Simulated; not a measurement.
# Ni2Si2Tm, r2SCAN: a self-consistent calculation at fixed positions

Program: an electronic-structure code (development build), plane waves with its own PAW datasets. The cell is a known structure type with other elements put in, at an estimated volume. It was generated, and needn't be a real material.

## Input

Lengths are in Å, energies in eV and positions fractional. Keys for the starting density, mixing and convergence are left out.

```yaml
crystal:
  lattice:
    - [0.0, 3.76639, 0.0]
    - [3.76639, 0.0, 0.0]
    - [1.883195, 1.883195, -4.58607]
  atoms:
    - { symbol: Ni, position: [0.75, 0.25, 0.5] }
    - { symbol: Ni, position: [0.25, 0.75, 0.5] }
    - { symbol: Si, position: [0.375, 0.375, 0.25] }
    - { symbol: Si, position: [0.625, 0.625, 0.75] }
    - { symbol: Tm, position: [0.0, 0.0, 0.0] }
kpoints:
  mp_grid: { grid: [5, 5, 4], shift: [0.5, 0.5, 0.0] }
magnetization:
  spin_polarized: false
scf:
  occupations: { method: fermi_dirac }
hamiltonian:
  pseudopotentials: { kind: paw }
  xc: r2scan
basis:
  ecutwfc: 500
```

## Result

- Free energy: -25894.1709 eV per cell, -5178.8342 eV per atom (its zero depends on the PAW datasets)
- Energy extrapolated to zero smearing: -25893.9919 eV per cell
- Valence electrons: 67
- k-points at the start of the run: 51 (the crystal's symmetry wasn't imposed)
- Spin: not polarised

Electrons near each atom are the smooth valence density's integral over a sphere (radii in Å: Ni 1.38, Si 1.40, Tm 1.40). The spheres may overlap, only waves up to 11 Å⁻¹ are summed, and the values aren't ionic charges.

| Atom | Electrons |
|---|---|
| Ni 1 | 18.52 |
| Ni 2 | 18.52 |
| Si 3 | 4.24 |
| Si 4 | 4.24 |
| Tm 5 | 21.14 |

Long-wave Fourier components of the smooth valence density, as its integral over the cell times exp(-iG·r), in electrons:

| h k l | d, Å | Re | Im |
|---|---|---|---|
| 0 0 1 | 4.586 | -12.6 | 0.00 |
| 0 1 0 | 3.484 | 14.8 | 0.00 |
| 0 1 1 | 3.484 | 14.8 | 0.00 |
| 1 0 0 | 3.484 | 14.8 | 0.00 |
| 1 0 1 | 3.484 | 14.8 | 0.00 |
| 1 1 1 | 2.663 | -9.60 | 0.00 |
| 1 -1 0 | 2.663 | -9.60 | 0.00 |
| 0 1 2 | 2.374 | 14.0 | 0.00 |
| 0 1 -1 | 2.374 | 14.0 | 0.00 |
| 1 0 2 | 2.374 | 14.0 | 0.00 |
| 1 0 -1 | 2.374 | 14.0 | 0.00 |
| 1 1 0 | 2.303 | 36.5 | 0.00 |
| 1 1 2 | 2.303 | 36.5 | 0.00 |
| 1 -1 1 | 2.303 | 36.5 | 0.00 |

This state isn't known to be the ground state.
